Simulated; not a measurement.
# S4F4Er4, PBE +U: a self-consistent calculation at fixed positions

Program: an electronic-structure code (development build), plane waves with its own PAW datasets. The cell is a known structure type with other elements put in, at an estimated volume. It was generated, and needn't be a real material.

## Input

Lengths are in Å, energies in eV and positions fractional. Keys for the starting density, mixing and convergence are left out.

```yaml
crystal:
  lattice:
    - [3.78918479, 3.78918479, 0.0]
    - [3.78918479, -3.78918479, 0.0]
    - [0.0, 0.0, 6.78040213]
  atoms:
    - { symbol: S, position: [0.25, 0.0, 0.645] }
    - { symbol: S, position: [0.75, 0.5, 0.645] }
    - { symbol: S, position: [0.25, 0.5, 0.355] }
    - { symbol: S, position: [0.75, 0.0, 0.355] }
    - { symbol: F, position: [0.0, 0.75, 0.0] }
    - { symbol: F, position: [0.5, 0.25, 0.0] }
    - { symbol: F, position: [0.0, 0.25, 0.0] }
    - { symbol: F, position: [0.5, 0.75, 0.0] }
    - { symbol: Er, position: [0.25, 0.0, 0.2295], spin: 3.0 }
    - { symbol: Er, position: [0.75, 0.5, 0.2295], spin: 3.0 }
    - { symbol: Er, position: [0.25, 0.5, 0.7705], spin: 3.0 }
    - { symbol: Er, position: [0.75, 0.0, 0.7705], spin: 3.0 }
kpoints:
  mp_grid: { grid: [4, 4, 3], shift: [0.5, 0.5, 0.5] }
magnetization:
  spin_polarized: true
scf:
  occupations: { method: fermi_dirac }
hamiltonian:
  pseudopotentials: { kind: paw }
  xc: pbe
  hubbard:
    projectors: all-electron-ortho-atomic
    sites: [{ species: Er, l: f, u_eff: 5.49 }]
    double_counting: amf
basis:
  ecutwfc: 420
```

## Result

- Free energy: -55231.3707 eV per cell, -4602.6142 eV per atom (its zero depends on the PAW datasets)
- Energy extrapolated to zero smearing: -55231.3705 eV per cell
- Valence electrons: 140
- k-points at the start of the run: 24 (the crystal's symmetry wasn't imposed)
- Spin: collinear
- Total spin moment of the cell: about 4.0 μB

Electrons near each atom are the smooth valence density's integral over a sphere (radii in Å: S 1.32, F 0.96, Er 1.40). The spheres may overlap, only waves up to 11 Å⁻¹ are summed, and the values aren't ionic charges. The spin moments are the program's own, from other spheres that don't overlap.

| Atom | Electrons | Spin moment, μB |
|---|---|---|
| S 1 | 5.46 | 0.00 |
| S 2 | 5.46 | 0.00 |
| S 3 | 5.46 | 0.00 |
| S 4 | 5.46 | 0.00 |
| F 5 | 6.73 | 0.00 |
| F 6 | 6.73 | 0.00 |
| F 7 | 6.73 | 0.00 |
| F 8 | 6.73 | 0.00 |
| Er 9 | 19.71 | 0.99 |
| Er 10 | 19.71 | 0.99 |
| Er 11 | 19.71 | 0.99 |
| Er 12 | 19.71 | 0.99 |

Long-wave Fourier components of the smooth valence density, as its integral over the cell times exp(-iG·r), in electrons:

| h k l | d, Å | Re | Im |
|---|---|---|---|
| 0 0 1 | 6.780 | 24.0 | 0.00 |
| 0 0 2 | 3.390 | -39.9 | 0.00 |
| 1 1 1 | 3.308 | -50.3 | 0.00 |
| 1 1 -1 | 3.308 | 50.3 | 0.00 |
| 1 -1 1 | 3.308 | -50.3 | 0.01 |
| 1 -1 -1 | 3.308 | 50.3 | -0.01 |
| 2 0 0 | 2.679 | -41.1 | 0.01 |
| 0 2 0 | 2.679 | 41.1 | 0.01 |
| 1 1 2 | 2.527 | -20.1 | 0.00 |
| 1 1 -2 | 2.527 | 20.1 | 0.00 |
| 1 -1 2 | 2.527 | -20.1 | 0.00 |
| 1 -1 -2 | 2.527 | 20.1 | 0.00 |
| 2 0 1 | 2.492 | 17.5 | 0.00 |
| 2 0 -1 | 2.492 | 17.5 | 0.00 |

This state isn't known to be the ground state. An open f shell has many self-consistent states, and a run often ends in a higher one.
